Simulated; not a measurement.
# HC3, HSE06: a self-consistent calculation at fixed positions

Program: an electronic-structure code (development build), plane waves with its own PAW datasets. The system is an isolated atom, molecule or cluster in a periodic box.

## Input

Lengths are in Å, energies in eV and positions fractional. Keys for the starting density, mixing and convergence are left out.

```yaml
crystal:
  lattice:
    - [9.756017, 0.0, 0.0]
    - [0.0, 10.445392, 0.0]
    - [0.0, 0.0, 10.394766]
  atoms:
    - { symbol: H, position: [0.552346918, 0.418108848, 0.429992882] }
    - { symbol: C, position: [0.4967915, 0.477914369, 0.466370938] }
    - { symbol: C, position: [0.465288526, 0.441395723, 0.579854824] }
    - { symbol: C, position: [0.447653082, 0.581891152, 0.420145176] }
kpoints:
  mp_grid: { grid: [1, 1, 1], shift: [0, 0, 0] }
magnetization:
  spin_polarized: false
scf:
  occupations: { method: fermi_dirac }
hamiltonian:
  pseudopotentials: { kind: paw }
  xc: hse06
total_charge: -1
basis:
  ecutwfc: 420
```

## Result

- Free energy: -760.0639 eV per cell, -190.0160 eV per atom (its zero depends on the PAW datasets)
- Valence electrons: 14
- k-points at the start of the run: 1
- Spin: not polarised

Electrons near each atom are the smooth valence density's integral over a sphere (radii in Å: H 0.66, C 1.06). The spheres may overlap, only waves up to 11 Å⁻¹ are summed, and the values aren't ionic charges.

| Atom | Electrons |
|---|---|
| H 1 | 1.17 |
| C 2 | 5.42 |
| C 3 | 3.91 |
| C 4 | 3.89 |

Long-wave Fourier components of the smooth valence density, as its integral over the cell times exp(-iG·r), in electrons:

| h k l | d, Å | Re | Im |
|---|---|---|---|
| 0 1 0 | 10.445 | -12.1 | -0.30 |
| 0 0 1 | 10.395 | -11.9 | -1.10 |
| 1 0 0 | 9.756 | -12.7 | -2.18 |
| 0 1 1 | 7.368 | 11.7 | 1.20 |
| 0 1 -1 | 7.368 | 8.96 | -0.54 |
| 1 1 0 | 7.130 | 11.6 | 2.19 |
| 1 -1 0 | 7.130 | 10.4 | 1.38 |
| 1 0 1 | 7.114 | 10.8 | 2.75 |
| 1 0 -1 | 7.114 | 10.8 | 0.73 |
| 1 1 1 | 5.880 | -11.2 | -3.17 |
| 1 1 -1 | 5.880 | -8.65 | -0.51 |
| 1 -1 1 | 5.880 | -7.76 | -1.31 |
| 1 -1 -1 | 5.880 | -10.1 | -0.74 |
| 0 2 0 | 5.223 | 7.82 | 0.94 |

This state isn't known to be the ground state.
